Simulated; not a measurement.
# Fe3Co2O8, a composed functional: a self-consistent calculation at fixed positions

Program: an electronic-structure code (development build), plane waves with its own PAW datasets. The cell is a known structure type with other elements put in, at an estimated volume. It was generated, and needn't be a real material.

## Input

Lengths are in Å, energies in eV and positions fractional. Keys for the starting density, mixing and convergence are left out.

```yaml
crystal:
  lattice:
    - [4.83263628, 0.0, 0.0]
    - [-2.41631814, 4.18518749, 0.0]
    - [-2.41631814, 1.39505917, 5.98461999]
  atoms:
    - { symbol: Fe, position: [0.0, 0.0, 0.0] }
    - { symbol: Fe, position: [0.2053, 0.7947, 0.6159] }
    - { symbol: Fe, position: [0.7947, 0.2053, 0.3841] }
    - { symbol: Co, position: [0.408, 0.592, 0.224] }
    - { symbol: Co, position: [0.592, 0.408, 0.776] }
    - { symbol: O, position: [0.327, 0.673, 0.981] }
    - { symbol: O, position: [0.673, 0.327, 0.019] }
    - { symbol: O, position: [0.738, 0.262, 0.694] }
    - { symbol: O, position: [0.738, 0.782, 0.694] }
    - { symbol: O, position: [0.218, 0.262, 0.694] }
    - { symbol: O, position: [0.262, 0.738, 0.306] }
    - { symbol: O, position: [0.782, 0.738, 0.306] }
    - { symbol: O, position: [0.262, 0.218, 0.306] }
kpoints:
  mp_grid: { grid: [5, 5, 3], shift: [0.0, 0.0, 0.0] }
magnetization:
  spin_polarized: false
scf:
  occupations: { method: fermi_dirac }
  lower_state_search: "off"
hamiltonian:
  pseudopotentials: { kind: paw }
  xc: { exchange: { rpbe: 0.4, b88: 0.6 }, correlation: lyp }
basis:
  ecutwfc: 420
```

## Result

- Free energy: -28257.8933 eV per cell, -2173.6841 eV per atom (its zero depends on the PAW datasets)
- Energy extrapolated to zero smearing: -28257.4810 eV per cell
- Valence electrons: 130
- k-points at the start of the run: 24
- Spin: not polarised

Electrons near each atom are the smooth valence density's integral over a sphere (radii in Å: Fe 1.40, Co 1.39, O 0.95). The spheres may overlap, only waves up to 11 Å⁻¹ are summed, and the values aren't ionic charges.

| Atom | Electrons |
|---|---|
| Fe 1 | 15.18 |
| Fe 2 | 15.17 |
| Fe 3 | 15.17 |
| Co 4 | 22.44 |
| Co 5 | 22.44 |
| O 6 | 6.00 |
| O 7 | 6.00 |
| O 8 | 5.87 |
| O 9 | 5.87 |
| O 10 | 5.87 |
| O 11 | 5.87 |
| O 12 | 5.87 |
| O 13 | 5.87 |

Long-wave Fourier components of the smooth valence density, as its integral over the cell times exp(-iG·r), in electrons:

| h k l | d, Å | Re | Im |
|---|---|---|---|
| 0 0 1 | 5.985 | -2.50 | 0.00 |
| 0 1 0 | 4.076 | -7.46 | 0.00 |
| 1 0 0 | 4.076 | -7.46 | 0.00 |
| 1 -1 -1 | 4.076 | -7.46 | 0.00 |
| 0 1 1 | 3.793 | 5.84 | 0.00 |
| 1 0 -1 | 3.793 | 5.84 | 0.00 |
| 1 -1 0 | 3.793 | 5.84 | 0.00 |
| 0 1 -1 | 3.061 | -7.30 | 0.00 |
| 1 0 1 | 3.061 | -7.30 | 0.00 |
| 1 -1 -2 | 3.061 | -7.30 | 0.00 |
| 0 0 2 | 2.992 | -21.0 | 0.00 |
| 0 1 2 | 2.725 | 43.6 | 0.00 |
| 1 0 -2 | 2.725 | 43.6 | 0.00 |
| 1 -1 1 | 2.725 | 43.6 | 0.00 |

This state isn't known to be the ground state.
